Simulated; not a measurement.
# F6BiPt, revPBE: a self-consistent calculation at fixed positions

Program: an electronic-structure code (development build), plane waves with its own PAW datasets. The cell is a known structure type with other elements put in, at an estimated volume. It was generated, and needn't be a real material.

## Input

Lengths are in Å, energies in eV and positions fractional. Keys for the starting density, mixing and convergence are left out.

```yaml
crystal:
  lattice:
    - [5.2224, 0.0, 0.0]
    - [-2.6112, 4.522733, 0.0]
    - [-2.6112, 1.507578, 4.97376]
  atoms:
    - { symbol: F, position: [0.248, 0.085, 0.787] }
    - { symbol: F, position: [0.915, 0.376, 0.787] }
    - { symbol: F, position: [0.624, 0.752, 0.787] }
    - { symbol: F, position: [0.752, 0.915, 0.213] }
    - { symbol: F, position: [0.085, 0.624, 0.213] }
    - { symbol: F, position: [0.376, 0.248, 0.213] }
    - { symbol: Bi, position: [0.5, 0.5, 0.5] }
    - { symbol: Pt, position: [0.0, 0.0, 0.0] }
kpoints:
  mp_grid: { grid: [4, 4, 4], shift: [0.0, 0.0, 0.5] }
magnetization:
  spin_polarized: false
scf:
  occupations: { method: fermi_dirac, width: 0.0326 }
  lower_state_search: "off"
hamiltonian:
  pseudopotentials: { kind: paw }
  xc: revpbe
basis:
  ecutwfc: 420
```

## Result

- Free energy: -29795.4305 eV per cell, -3724.4288 eV per atom (its zero depends on the PAW datasets)
- Energy extrapolated to zero smearing: -29795.4200 eV per cell
- Valence electrons: 75
- k-points at the start of the run: 12
- Spin: not polarised

Electrons near each atom are the smooth valence density's integral over a sphere (radii in Å: F 0.96, Bi 1.40, Pt 1.40). The spheres may overlap, only waves up to 11 Å⁻¹ are summed, and the values aren't ionic charges.

| Atom | Electrons |
|---|---|
| F 1 | 6.76 |
| F 2 | 6.76 |
| F 3 | 6.76 |
| F 4 | 6.76 |
| F 5 | 6.76 |
| F 6 | 6.76 |
| Bi 7 | 12.61 |
| Pt 8 | 17.69 |

Long-wave Fourier components of the smooth valence density, as its integral over the cell times exp(-iG·r), in electrons:

| h k l | d, Å | Re | Im |
|---|---|---|---|
| 0 0 1 | 4.974 | 12.2 | 0.00 |
| 0 1 0 | 4.328 | 5.24 | 0.00 |
| 1 0 0 | 4.328 | 5.24 | 0.00 |
| 1 -1 -1 | 4.328 | 5.24 | 0.00 |
| 0 1 1 | 3.868 | 25.4 | 0.00 |
| 1 0 -1 | 3.868 | 25.4 | 0.00 |
| 1 -1 0 | 3.868 | 25.4 | 0.00 |
| 0 1 -1 | 2.878 | 16.0 | 0.00 |
| 1 0 1 | 2.878 | 16.0 | 0.00 |
| 1 -1 -2 | 2.878 | 16.0 | 0.00 |
| 1 1 0 | 2.611 | 1.41 | 0.00 |
| 1 -2 -1 | 2.611 | 1.41 | 0.00 |
| 2 -1 -1 | 2.611 | 1.41 | 0.00 |
| 0 1 2 | 2.491 | 1.94 | 0.00 |

This state isn't known to be the ground state.
